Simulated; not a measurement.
# TbPb3, r2SCAN: a self-consistent calculation at fixed positions

Program: an electronic-structure code (development build), plane waves with its own PAW datasets. The cell is strained, with displaced atoms. It was generated, and needn't be a real material.

## Input

Lengths are in Å, energies in eV and positions fractional. Keys for the starting density, mixing and convergence are left out.

```yaml
crystal:
  lattice:
    - [4.683464, 0.007859, 0.033535]
    - [0.007859, 4.710467, 0.131201]
    - [0.033535, 0.131201, 4.801757]
  atoms:
    - { symbol: Tb, position: [0.985812, 0.955574, 0.059422] }
    - { symbol: Pb, position: [0.063865, 0.533954, 0.492891] }
    - { symbol: Pb, position: [0.488005, 0.957301, 0.41385] }
    - { symbol: Pb, position: [0.509863, 0.49153, 0.035615] }
kpoints:
  mp_grid: { grid: [4, 4, 4], shift: [0.0, 0.5, 0.5] }
magnetization:
  spin_polarized: false
scf:
  occupations: { method: fermi_dirac }
  lower_state_search: standard
hamiltonian:
  pseudopotentials: { kind: paw }
  xc: r2scan
basis:
  ecutwfc: 500
```

## Result

- Free energy: -45713.7183 eV per cell, -11428.4296 eV per atom (its zero depends on the PAW datasets)
- Energy extrapolated to zero smearing: -45713.6368 eV per cell
- Valence electrons: 61
- k-points at the start of the run: 32
- Spin: not polarised

Electrons near each atom are the smooth valence density's integral over a sphere (radii in Å: Tb 1.40, Pb 1.40). The spheres may overlap, only waves up to 11 Å⁻¹ are summed, and the values aren't ionic charges.

| Atom | Electrons |
|---|---|
| Tb 1 | 16.97 |
| Pb 2 | 12.22 |
| Pb 3 | 12.30 |
| Pb 4 | 12.21 |

Long-wave Fourier components of the smooth valence density, as its integral over the cell times exp(-iG·r), in electrons:

| h k l | d, Å | Re | Im |
|---|---|---|---|
| 0 0 1 | 4.796 | 4.69 | -13.9 |
| 0 1 0 | 4.705 | 3.75 | 8.63 |
| 1 0 0 | 4.683 | 3.62 | -2.89 |
| 0 1 1 | 3.455 | 6.81 | -7.46 |
| 1 0 1 | 3.374 | 2.96 | 6.55 |
| 1 0 -1 | 3.327 | 2.81 | 4.15 |
| 1 1 0 | 3.324 | 5.26 | 6.44 |
| 1 -1 0 | 3.315 | 4.14 | -0.19 |
| 0 1 -1 | 3.270 | 1.79 | 5.49 |
| 1 1 1 | 2.797 | 28.0 | -0.05 |
| 1 -1 -1 | 2.764 | 29.3 | -3.42 |
| 1 -1 1 | 2.691 | 27.9 | -6.57 |
| 1 1 -1 | 2.671 | 25.8 | 3.24 |
| 0 0 2 | 2.398 | 20.4 | -3.49 |

This state isn't known to be the ground state.
